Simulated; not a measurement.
# GaHGeCa, a composed functional: a self-consistent calculation at fixed positions

Program: an electronic-structure code (development build), plane waves with its own PAW datasets. The cell matches entry 4124018 of the Crystallography Open Database, at 0.978 times its volume per atom.

## Input

Lengths are in Å, energies in eV and positions fractional. Keys for the starting density, mixing and convergence are left out.

```yaml
crystal:
  lattice:
    - [2.059811, 3.567693, 0.0]
    - [-2.059811, 3.567693, 0.0]
    - [0.0, 0.0, 4.763335]
  atoms:
    - { symbol: Ga, position: [0.6667, 0.6666, 0.5652] }
    - { symbol: H, position: [0.6667, 0.6666, 0.9293] }
    - { symbol: Ge, position: [0.3333, 0.3334, 0.4243] }
    - { symbol: Ca, position: [0.0, 0.0, 0.0] }
kpoints:
  mp_grid: { grid: [3, 3, 2], shift: [0, 0, 0] }
magnetization:
  spin_polarized: false
scf:
  occupations: { method: fermi_dirac }
hamiltonian:
  pseudopotentials: { kind: paw }
  xc:
    exchange: pbe
    correlation: pbe
    exx: { coeff: 0.159, omega: 0.102 }
basis:
  ecutwfc: 420
```

## Result

The hybrid ran on the mesh above. Its free energy and density were then corrected to a 5×5×4 mesh, by adding the change that a PBE run showed between the two meshes.

- Free energy: -9913.8609 eV per cell, -2478.4652 eV per atom (its zero depends on the PAW datasets)
- Valence electrons: 38
- k-points at the start of the run: 8
- Spin: not polarised

Electrons near each atom are the smooth valence density's integral over a sphere (radii in Å: Ga 1.40, H 0.66, Ge 1.40, Ca 1.40). The spheres may overlap, only waves up to 11 Å⁻¹ are summed, and the values aren't ionic charges.

| Atom | Electrons |
|---|---|
| Ga 1 | 12.24 |
| H 2 | 0.67 |
| Ge 3 | 13.08 |
| Ca 4 | 8.45 |

Long-wave Fourier components of the smooth valence density, as its integral over the cell times exp(-iG·r), in electrons:

| h k l | d, Å | Re | Im |
|---|---|---|---|
| 0 0 1 | 4.763 | -12.3 | -0.70 |
| 0 1 0 | 3.568 | -4.39 | -0.01 |
| 1 0 0 | 3.568 | -4.38 | -0.01 |
| 1 1 0 | 3.568 | -4.38 | 0.01 |
| 0 1 1 | 2.856 | 6.21 | 1.02 |
| 0 1 -1 | 2.856 | 20.3 | 0.50 |
| 1 0 1 | 2.856 | 6.20 | 1.02 |
| 1 0 -1 | 2.856 | 20.3 | 0.50 |
| 1 1 1 | 2.856 | 20.3 | -0.50 |
| 1 1 -1 | 2.856 | 6.20 | -1.02 |
| 0 0 2 | 2.382 | 15.1 | 1.43 |
| 1 2 0 | 2.060 | 18.7 | 0.00 |
| 1 -1 0 | 2.060 | 18.7 | 0.00 |
| 2 1 0 | 2.060 | 18.7 | 0.00 |

This state isn't known to be the ground state.
